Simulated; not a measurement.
# O8Zn4Sr4, a composed functional: a self-consistent calculation at fixed positions

Program: an electronic-structure code (development build), plane waves with its own PAW datasets. The cell is strained, with displaced atoms. It was generated, and needn't be a real material.

## Input

Lengths are in Å, energies in eV and positions fractional. Keys for the starting density, mixing and convergence are left out.

```yaml
crystal:
  lattice:
    - [3.425641, -0.006803, 0.008481]
    - [-0.01186, 5.994095, 0.00088]
    - [0.028785, 0.001713, 11.392929]
  atoms:
    - { symbol: O, position: [0.223776, 0.225074, 0.47321] }
    - { symbol: O, position: [0.783507, 0.22395, 0.948002] }
    - { symbol: O, position: [0.752658, 0.753341, 0.552579] }
    - { symbol: O, position: [0.275829, 0.728143, 0.054476] }
    - { symbol: Zn, position: [0.234078, 0.793037, 0.639873] }
    - { symbol: Zn, position: [0.797965, 0.704998, 0.138574] }
    - { symbol: Zn, position: [0.755895, 0.204791, 0.37371] }
    - { symbol: Zn, position: [0.237681, 0.314303, 0.859047] }
    - { symbol: O, position: [0.278986, 0.040206, 0.736144] }
    - { symbol: O, position: [0.691352, 0.453752, 0.233186] }
    - { symbol: O, position: [0.721477, 0.976248, 0.26661] }
    - { symbol: O, position: [0.271591, 0.55098, 0.771539] }
    - { symbol: Sr, position: [0.269846, 0.213272, 0.132388] }
    - { symbol: Sr, position: [0.705812, 0.320714, 0.621741] }
    - { symbol: Sr, position: [0.751596, 0.818171, 0.88589] }
    - { symbol: Sr, position: [0.229185, 0.681278, 0.355961] }
kpoints:
  mp_grid: { grid: [5, 3, 2], shift: [0.0, 0.0, 0.5] }
magnetization:
  spin_polarized: false
scf:
  occupations: { method: gaussian, width: 0.0874 }
  lower_state_search: "off"
hamiltonian:
  pseudopotentials: { kind: paw }
  xc: { exchange: r2scan, correlation: pbesol }
basis:
  ecutwfc: 500
```

## Result

- Free energy: -32144.2009 eV per cell, -2009.0126 eV per atom (its zero depends on the PAW datasets)
- Energy extrapolated to zero smearing: -32144.2009 eV per cell
- Valence electrons: 136
- k-points at the start of the run: 15
- Spin: not polarised

Electrons near each atom are the smooth valence density's integral over a sphere (radii in Å: O 0.95, Zn 1.40, Sr 1.40). The spheres may overlap, only waves up to 11 Å⁻¹ are summed, and the values aren't ionic charges.

| Atom | Electrons |
|---|---|
| O 1 | 5.67 |
| O 2 | 5.67 |
| O 3 | 5.66 |
| O 4 | 5.69 |
| Zn 5 | 11.89 |
| Zn 6 | 11.90 |
| Zn 7 | 11.75 |
| Zn 8 | 12.08 |
| O 9 | 5.72 |
| O 10 | 5.76 |
| O 11 | 5.73 |
| O 12 | 5.79 |
| Sr 13 | 8.08 |
| Sr 14 | 8.09 |
| Sr 15 | 8.04 |
| Sr 16 | 8.04 |

Long-wave Fourier components of the smooth valence density, as the integral over the cell of the density times exp(-iG·r), in electrons:

| h k l | d, Å | Re | Im |
|---|---|---|---|
| 0 0 1 | 11.393 | 0.12 | 0.10 |
| 0 1 0 | 5.994 | -1.38 | -0.34 |
| 0 0 2 | 5.696 | -10.7 | -1.40 |
| 0 1 1 | 5.305 | -3.71 | 2.59 |
| 0 1 -1 | 5.304 | -3.99 | 1.53 |
| 0 1 2 | 4.130 | 25.6 | -0.55 |
| 0 1 -2 | 4.128 | -21.5 | -3.58 |
| 0 0 3 | 3.798 | -2.63 | 2.91 |
| 1 0 0 | 3.426 | 0.10 | -0.67 |
| 1 0 1 | 3.285 | 25.7 | -1.34 |
| 1 0 -1 | 3.276 | -24.1 | -0.39 |
| 0 1 3 | 3.208 | 7.93 | 4.84 |
| 0 1 -3 | 3.208 | 9.62 | 4.60 |
| 0 2 0 | 2.997 | -42.0 | -2.14 |

This state isn't known to be the ground state.
